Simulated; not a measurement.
# Zr3In, PBE: a self-consistent calculation at fixed positions

Program: an electronic-structure code (development build), plane waves with its own PAW datasets. The cell is strained, with displaced atoms. It was generated, and needn't be a real material.

## Input

Lengths are in Å, energies in eV and positions fractional. Keys for the starting density, mixing and convergence are left out.

```yaml
crystal:
  lattice:
    - [4.387266, 0.051321, 0.035132]
    - [0.051321, 4.370094, 0.015667]
    - [0.035132, 0.015667, 4.476493]
  atoms:
    - { symbol: Zr, position: [0.955362, 0.489258, 0.487253] }
    - { symbol: Zr, position: [0.494837, 0.028515, 0.515917] }
    - { symbol: Zr, position: [0.504427, 0.516736, 0.988151] }
    - { symbol: In, position: [0.963074, 0.00499, 0.05728] }
kpoints:
  mp_grid: { grid: [4, 4, 4], shift: [0.0, 0.0, 0.0] }
magnetization:
  spin_polarized: false
scf:
  occupations: { method: fermi_dirac }
  lower_state_search: "off"
hamiltonian:
  pseudopotentials: { kind: paw }
  xc: pbe
basis:
  ecutwfc: 420
```

## Result

- Free energy: -18149.7355 eV per cell, -4537.4339 eV per atom (its zero depends on the PAW datasets)
- Energy extrapolated to zero smearing: -18149.6760 eV per cell
- Valence electrons: 49
- k-points at the start of the run: 36
- Spin: not polarised

Electrons near each atom are the smooth valence density's integral over a sphere (radii in Å: Zr 1.40, In 1.40). The spheres may overlap, only waves up to 11 Å⁻¹ are summed, and the values aren't ionic charges.

| Atom | Electrons |
|---|---|
| Zr 1 | 10.19 |
| Zr 2 | 10.17 |
| Zr 3 | 10.15 |
| In 4 | 11.76 |

Long-wave Fourier components of the smooth valence density, as its integral over the cell times exp(-iG·r), in electrons:

| h k l | d, Å | Re | Im |
|---|---|---|---|
| 0 0 1 | 4.476 | 0.82 | -2.73 |
| 1 0 0 | 4.386 | 0.84 | 4.62 |
| 0 1 0 | 4.369 | 1.35 | -1.51 |
| 1 0 1 | 3.158 | 2.04 | -3.97 |
| 0 1 1 | 3.137 | 1.29 | -0.17 |
| 1 1 0 | 3.132 | 1.94 | -0.47 |
| 0 1 -1 | 3.116 | 1.41 | 4.05 |
| 1 0 -1 | 3.108 | 0.48 | 4.57 |
| 1 -1 0 | 3.060 | 1.70 | -0.10 |
| 1 1 1 | 2.586 | 20.4 | -0.48 |
| 1 1 -1 | 2.547 | 19.4 | 3.46 |
| 1 -1 1 | 2.533 | 20.2 | 2.00 |
| 1 -1 -1 | 2.519 | 18.9 | 5.76 |
| 0 0 2 | 2.238 | 15.6 | -3.22 |

This state isn't known to be the ground state.
